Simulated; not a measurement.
# Ni2S2, PBEsol: a self-consistent calculation at fixed positions

Program: an electronic-structure code (development build), plane waves with its own PAW datasets. The cell is a known structure type with other elements put in, at an estimated volume. It was generated, and needn't be a real material.

## Input

Lengths are in Å, energies in eV and positions fractional. Keys for the starting density, mixing and convergence are left out.

```yaml
crystal:
  lattice:
    - [3.510764, 0.0, 0.0]
    - [-1.755382, 3.040413, 0.0]
    - [0.0, 0.0, 5.735964]
  atoms:
    - { symbol: Ni, position: [0.0, 0.0, 0.0], spin: 2.0 }
    - { symbol: Ni, position: [0.0, 0.0, 0.5], spin: -2.0 }
    - { symbol: S, position: [0.33333, 0.66667, 0.25] }
    - { symbol: S, position: [0.66666, 0.33333, 0.75] }
kpoints:
  mp_grid: { grid: [6, 6, 3], shift: [0.0, 0.0, 0.0] }
magnetization:
  spin_polarized: true
scf:
  occupations: { method: tetrahedron }
hamiltonian:
  pseudopotentials: { kind: paw }
  xc: pbesol
basis:
  ecutwfc: 420
```

## Result

- Free energy: -13380.4535 eV per cell, -3345.1134 eV per atom (its zero depends on the PAW datasets)
- Valence electrons: 48
- k-points at the start of the run: 17
- Spin: collinear
- Total spin moment of the cell: about 0.0 μB

Electrons near each atom are the smooth valence density's integral over a sphere (radii in Å: Ni 1.38, S 1.32). The spheres may overlap, only waves up to 11 Å⁻¹ are summed, and the values aren't ionic charges. The spin moments are the program's own, from other spheres that don't overlap.

| Atom | Electrons | Spin moment, μB |
|---|---|---|
| Ni 1 | 17.41 | 0.68 |
| Ni 2 | 17.41 | -0.68 |
| S 3 | 5.29 | 0.00 |
| S 4 | 5.29 | 0.00 |

Long-wave Fourier components of the smooth valence density, as its integral over the cell times exp(-iG·r), in electrons:

| h k l | d, Å | Re | Im |
|---|---|---|---|
| 0 1 0 | 3.040 | 24.6 | 0.00 |
| 1 0 0 | 3.040 | 24.6 | 0.00 |
| 1 -1 0 | 3.040 | 24.6 | 0.00 |
| 0 0 2 | 2.868 | 21.8 | 0.00 |
| 0 1 1 | 2.686 | 3.56 | 0.00 |
| 0 1 -1 | 2.686 | -3.56 | 0.00 |
| 1 0 1 | 2.686 | -3.56 | 0.00 |
| 1 0 -1 | 2.686 | 3.56 | 0.00 |
| 1 -1 1 | 2.686 | 3.56 | 0.00 |
| 1 -1 -1 | 2.686 | -3.56 | 0.00 |
| 0 1 2 | 2.086 | 22.6 | 0.00 |
| 0 1 -2 | 2.086 | 22.6 | 0.00 |
| 1 0 2 | 2.086 | 22.6 | 0.00 |
| 1 0 -2 | 2.086 | 22.6 | 0.00 |

This state isn't known to be the ground state.
